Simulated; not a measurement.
# V2Cl6, PBEsol: a self-consistent calculation at fixed positions

Program: an electronic-structure code (development build), plane waves with its own PAW datasets. The cell is a known structure type with other elements put in, then strained and with its atoms displaced. It was generated, and needn't be a real material.

## Input

Lengths are in Å, energies in eV and positions fractional. Keys for the starting density, mixing and convergence are left out.

```yaml
crystal:
  lattice:
    - [3.285429, 5.647043, 0.02392]
    - [3.231775, -5.615962, -0.007119]
    - [2.139688, -0.00533, -5.664117]
  atoms:
    - { symbol: V, position: [0.161601, 0.832521, 0.008232], spin: 2, spin_axis: [0.50693, 0.36148, -0.78253] }
    - { symbol: V, position: [0.8222, 0.160984, 0.005344], spin: 2, spin_axis: [-0.09826, 0.41739, 0.9034] }
    - { symbol: Cl, position: [0.206648, 0.214853, 0.756968] }
    - { symbol: Cl, position: [0.777186, 0.770465, 0.249189] }
    - { symbol: Cl, position: [0.421493, 0.065842, 0.242541] }
    - { symbol: Cl, position: [0.93388, 0.583553, 0.757425] }
    - { symbol: Cl, position: [0.592002, 0.948852, 0.747131] }
    - { symbol: Cl, position: [0.066015, 0.434831, 0.243834] }
kpoints:
  mp_grid: { grid: [4, 4, 3], shift: [0.0, 0.5, 0.0] }
magnetization:
  noncollinear: true
  spin_orbit: false
scf:
  occupations: { method: fermi_dirac, width: 0.0353 }
hamiltonian:
  pseudopotentials: { kind: paw }
  xc: pbesol
basis:
  ecutwfc: 420
```

## Result

- Free energy: -12144.0339 eV per cell, -1518.0042 eV per atom (its zero depends on the PAW datasets)
- Energy extrapolated to zero smearing: -12144.0065 eV per cell
- Valence electrons: 68
- k-points at the start of the run: 24
- Spin: spinor wavefunctions
- Total spin moment of the cell: about (2.0, 3.5, 0.2) μB

Electrons near each atom are the smooth valence density's integral over a sphere (radii in Å: V 1.40, Cl 1.28). The spheres may overlap, only waves up to 11 Å⁻¹ are summed, and the values aren't ionic charges. The spin moments are the program's own, under a smooth weight round each atom that overlaps its neighbours', so an atom can show some of a neighbour's spin and they needn't add up to the total.

| Atom | Electrons | Spin moment (x, y, z), μB |
|---|---|---|
| V 1 | 11.79 | 0.87, 1.54, 0.07 |
| V 2 | 11.76 | 0.89, 1.57, 0.07 |
| Cl 3 | 6.15 | -0.01, -0.02, 0.00 |
| Cl 4 | 6.14 | -0.01, -0.02, 0.00 |
| Cl 5 | 6.15 | -0.01, -0.02, 0.00 |
| Cl 6 | 6.14 | -0.01, -0.02, 0.00 |
| Cl 7 | 6.13 | -0.01, -0.02, 0.00 |
| Cl 8 | 6.15 | -0.01, -0.02, 0.00 |

Long-wave Fourier components of the smooth valence density, as the integral over the cell of the density times exp(-iG·r), in electrons:

| h k l | d, Å | Re | Im |
|---|---|---|---|
| 0 0 1 | 5.670 | 23.0 | -0.90 |
| 1 -1 0 | 5.631 | -13.9 | -0.73 |
| 1 0 0 | 5.390 | 13.6 | 1.09 |
| 0 1 0 | 5.341 | 13.5 | 0.43 |
| 1 0 1 | 4.693 | 10.8 | 0.48 |
| 0 1 1 | 4.678 | 12.4 | 0.42 |
| 1 -1 -1 | 4.006 | -9.03 | -1.37 |
| 1 -1 1 | 3.985 | -10.5 | 0.24 |
| 1 0 -1 | 3.417 | 8.47 | -0.01 |
| 0 1 -1 | 3.398 | 7.32 | -0.37 |
| 2 -1 0 | 3.213 | -16.1 | -1.46 |
| 1 1 1 | 3.195 | 17.7 | 0.84 |
| 1 -2 0 | 3.182 | -16.6 | -0.12 |
| 1 1 0 | 3.051 | -3.95 | 1.63 |

This state isn't known to be the ground state.
